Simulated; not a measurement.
# LaBi2Si2, a composed functional: a self-consistent calculation at fixed positions

Program: an electronic-structure code (development build), plane waves with its own PAW datasets. The cell is a known structure type with other elements put in, at an estimated volume, with no exact symmetry. It was generated, and needn't be a real material.

## Input

Lengths are in Å, energies in eV and positions fractional. Keys for the starting density, mixing and convergence are left out.

```yaml
crystal:
  lattice:
    - [-0.13369894, 4.82053292, 0.01421002]
    - [4.88157871, -0.13369894, 0.02316595]
    - [2.34722854, 2.32703199, -5.832943]
  atoms:
    - { symbol: La, position: [0.993449, 0.01339, 0.995271] }
    - { symbol: Bi, position: [0.782838, 0.190566, 0.531072] }
    - { symbol: Bi, position: [0.240336, 0.745845, 0.502328] }
    - { symbol: Si, position: [0.406788, 0.38555, 0.184942] }
    - { symbol: Si, position: [0.636316, 0.627552, 0.734393] }
kpoints:
  mp_grid: { grid: [4, 4, 3], shift: [0.5, 0.5, 0.5] }
magnetization:
  spin_polarized: false
scf:
  occupations: { method: fermi_dirac }
  lower_state_search: "off"
hamiltonian:
  pseudopotentials: { kind: paw }
  xc: { exchange: rpw86, correlation: lda }
basis:
  ecutwfc: 420
```

## Result

- Free energy: -32854.6012 eV per cell, -6570.9202 eV per atom (its zero depends on the PAW datasets)
- Energy extrapolated to zero smearing: -32854.5438 eV per cell
- Valence electrons: 49
- k-points at the start of the run: 24
- Spin: not polarised

Electrons near each atom are the smooth valence density's integral over a sphere (radii in Å: La 1.40, Bi 1.40, Si 1.40). The spheres may overlap, only waves up to 11 Å⁻¹ are summed, and the values aren't ionic charges.

| Atom | Electrons |
|---|---|
| La 1 | 8.17 |
| Bi 2 | 13.01 |
| Bi 3 | 12.96 |
| Si 4 | 3.13 |
| Si 5 | 3.38 |

Long-wave Fourier components of the smooth valence density, as its integral over the cell times exp(-iG·r), in electrons:

| h k l | d, Å | Re | Im |
|---|---|---|---|
| 0 0 1 | 5.851 | -15.6 | 3.03 |
| 0 1 0 | 4.516 | 6.87 | 0.26 |
| 0 1 1 | 4.486 | 1.07 | -1.30 |
| 1 0 0 | 4.463 | 5.96 | 0.53 |
| 1 0 1 | 4.443 | -1.82 | 0.94 |
| 1 -1 0 | 3.525 | -8.69 | 5.11 |
| 1 1 1 | 3.335 | -10.1 | -0.23 |
| 0 1 -1 | 3.060 | 1.37 | -2.19 |
| 1 0 -1 | 3.040 | 4.56 | -0.53 |
| 0 1 2 | 3.032 | 4.88 | 0.41 |
| 1 -1 1 | 3.022 | 18.0 | -4.71 |
| 1 0 2 | 3.022 | 9.80 | -0.52 |
| 1 -1 -1 | 3.016 | 19.8 | -2.41 |
| 0 0 2 | 2.926 | 16.8 | -3.96 |

This state isn't known to be the ground state.
